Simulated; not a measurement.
# EuIrPb4Si2, PBE: a self-consistent calculation at fixed positions

Program: an electronic-structure code (development build), plane waves with its own PAW datasets. The cell is a known structure type with other elements put in, then strained and with its atoms displaced. It was generated, and needn't be a real material.

## Input

Lengths are in Å, energies in eV and positions fractional. Keys for the starting density, mixing and convergence are left out.

```yaml
crystal:
  lattice:
    - [4.962197, -0.029513, -0.023968]
    - [-0.029513, 4.896298, 0.003154]
    - [-0.047257, 0.006219, 9.75075]
  atoms:
    - { symbol: Eu, position: [0.999795, 0.045157, 0.501239], spin: 7.0 }
    - { symbol: Ir, position: [0.970479, 0.007968, 9.4e-05], spin: 1.0 }
    - { symbol: Pb, position: [0.971842, 0.543461, 0.179697] }
    - { symbol: Pb, position: [0.53199, 0.97434, 0.167303] }
    - { symbol: Pb, position: [0.027079, 0.471795, 0.838108] }
    - { symbol: Pb, position: [0.540982, 0.996037, 0.839557] }
    - { symbol: Si, position: [0.468833, 0.503018, 0.366318] }
    - { symbol: Si, position: [0.49375, 0.48367, 0.656107] }
kpoints:
  mp_grid: { grid: [4, 4, 2], shift: [0.0, 0.0, 0.0] }
magnetization:
  spin_polarized: true
scf:
  occupations: { method: fermi_dirac, width: 0.0143 }
hamiltonian:
  pseudopotentials: { kind: paw }
  xc: pbe
basis:
  ecutwfc: 420
```

## Result

- Free energy: -69597.4483 eV per cell, -8699.6810 eV per atom (its zero depends on the PAW datasets)
- Energy extrapolated to zero smearing: -69597.4477 eV per cell
- Valence electrons: 98
- k-points at the start of the run: 20
- Spin: collinear
- Total spin moment of the cell: about 7.0 μB

Electrons near each atom are the smooth valence density's integral over a sphere (radii in Å: Eu 1.40, Ir 1.40, Pb 1.40, Si 1.40). The spheres may overlap, only waves up to 11 Å⁻¹ are summed, and the values aren't ionic charges. The spin moments are the program's own, from other spheres that don't overlap.

| Atom | Electrons | Spin moment, μB |
|---|---|---|
| Eu 1 | 14.69 | 6.92 |
| Ir 2 | 15.91 | 0.00 |
| Pb 3 | 12.01 | 0.00 |
| Pb 4 | 12.04 | 0.00 |
| Pb 5 | 12.02 | 0.00 |
| Pb 6 | 12.06 | 0.00 |
| Si 7 | 2.91 | -0.01 |
| Si 8 | 2.94 | -0.01 |

Long-wave Fourier components of the smooth valence density, as its integral over the cell times exp(-iG·r), in electrons:

| h k l | d, Å | Re | Im |
|---|---|---|---|
| 0 0 1 | 9.750 | 21.8 | -0.56 |
| 1 0 0 | 4.962 | 22.1 | 6.94 |
| 0 1 0 | 4.896 | 21.9 | -1.64 |
| 0 0 2 | 4.875 | 4.10 | 1.71 |
| 1 0 -1 | 4.439 | 0.21 | 5.36 |
| 1 0 1 | 4.405 | 4.98 | 4.69 |
| 0 1 1 | 4.378 | 10.3 | 4.23 |
| 0 1 -1 | 4.373 | -0.51 | 4.00 |
| 1 -1 0 | 3.506 | -7.74 | 10.6 |
| 1 0 -2 | 3.494 | 19.4 | -0.44 |
| 1 1 0 | 3.464 | -9.46 | 2.04 |
| 1 0 2 | 3.461 | 23.7 | 0.66 |
| 0 1 2 | 3.457 | 27.3 | -6.13 |
| 0 1 -2 | 3.453 | 19.6 | -4.15 |

This state isn't known to be the ground state.
